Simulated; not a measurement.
# GaC2O2, r2SCAN: a self-consistent calculation at fixed positions

Program: an electronic-structure code (development build), plane waves with its own PAW datasets. The system is an isolated atom, molecule or cluster in a periodic box.

## Input

Lengths are in Å, energies in eV and positions fractional. Keys for the starting density, mixing and convergence are left out.

```yaml
crystal:
  lattice:
    - [15.898039, 0.0, 0.0]
    - [0.0, 14.296843, 0.0]
    - [0.0, 0.0, 12.576029]
  atoms:
    - { symbol: Ga, position: [0.549284861, 0.407076712, 0.537873568] }
    - { symbol: C, position: [0.433659221, 0.407452136, 0.490220456] }
    - { symbol: O, position: [0.365561779, 0.406503385, 0.462126432] }
    - { symbol: C, position: [0.601864616, 0.523432226, 0.501685531] }
    - { symbol: O, position: [0.634438221, 0.593496615, 0.479185435] }
kpoints:
  mp_grid: { grid: [1, 1, 1], shift: [0.0, 0.0, 0.0] }
magnetization:
  spin_polarized: false
scf:
  occupations: { method: fermi_dirac, width: 0.015 }
  lower_state_search: "off"
hamiltonian:
  pseudopotentials: { kind: paw }
  xc: r2scan
total_charge: 1
basis:
  ecutwfc: 500
```

## Result

- Free energy: -5418.1699 eV per cell, -1083.6340 eV per atom (its zero depends on the PAW datasets)
- Energy extrapolated to zero smearing: -5418.1699 eV per cell
- Valence electrons: 32
- k-points at the start of the run: 1
- Spin: not polarised

Electrons near each atom are the smooth valence density's integral over a sphere (radii in Å: Ga 1.40, C 1.06, O 0.95). The spheres may overlap, only waves up to 11 Å⁻¹ are summed, and the values aren't ionic charges.

| Atom | Electrons |
|---|---|
| Ga 1 | 12.21 |
| C 2 | 4.82 |
| O 3 | 5.93 |
| C 4 | 4.71 |
| O 5 | 5.88 |

Long-wave Fourier components of the smooth valence density, as its integral over the cell times exp(-iG·r), in electrons:

| h k l | d, Å | Re | Im |
|---|---|---|---|
| 1 0 0 | 15.898 | -25.9 | 4.54 |
| 0 1 0 | 14.297 | -26.7 | -8.35 |
| 0 0 1 | 12.576 | -30.7 | 0.63 |
| 1 1 0 | 10.630 | 17.8 | 3.81 |
| 1 -1 0 | 10.630 | 25.4 | -11.8 |
| 1 0 1 | 9.863 | 23.4 | -5.60 |
| 1 0 -1 | 9.863 | 26.3 | -3.21 |
| 0 1 1 | 9.443 | 26.8 | 7.39 |
| 0 1 -1 | 9.443 | 24.4 | 8.37 |
| 1 1 1 | 8.119 | -17.1 | -1.13 |
| 1 1 -1 | 8.119 | -17.0 | -5.88 |
| 1 -1 1 | 8.119 | -22.0 | 10.8 |
| 1 -1 -1 | 8.119 | -26.9 | 11.8 |
| 2 0 0 | 7.949 | 11.7 | -7.75 |

This state isn't known to be the ground state.
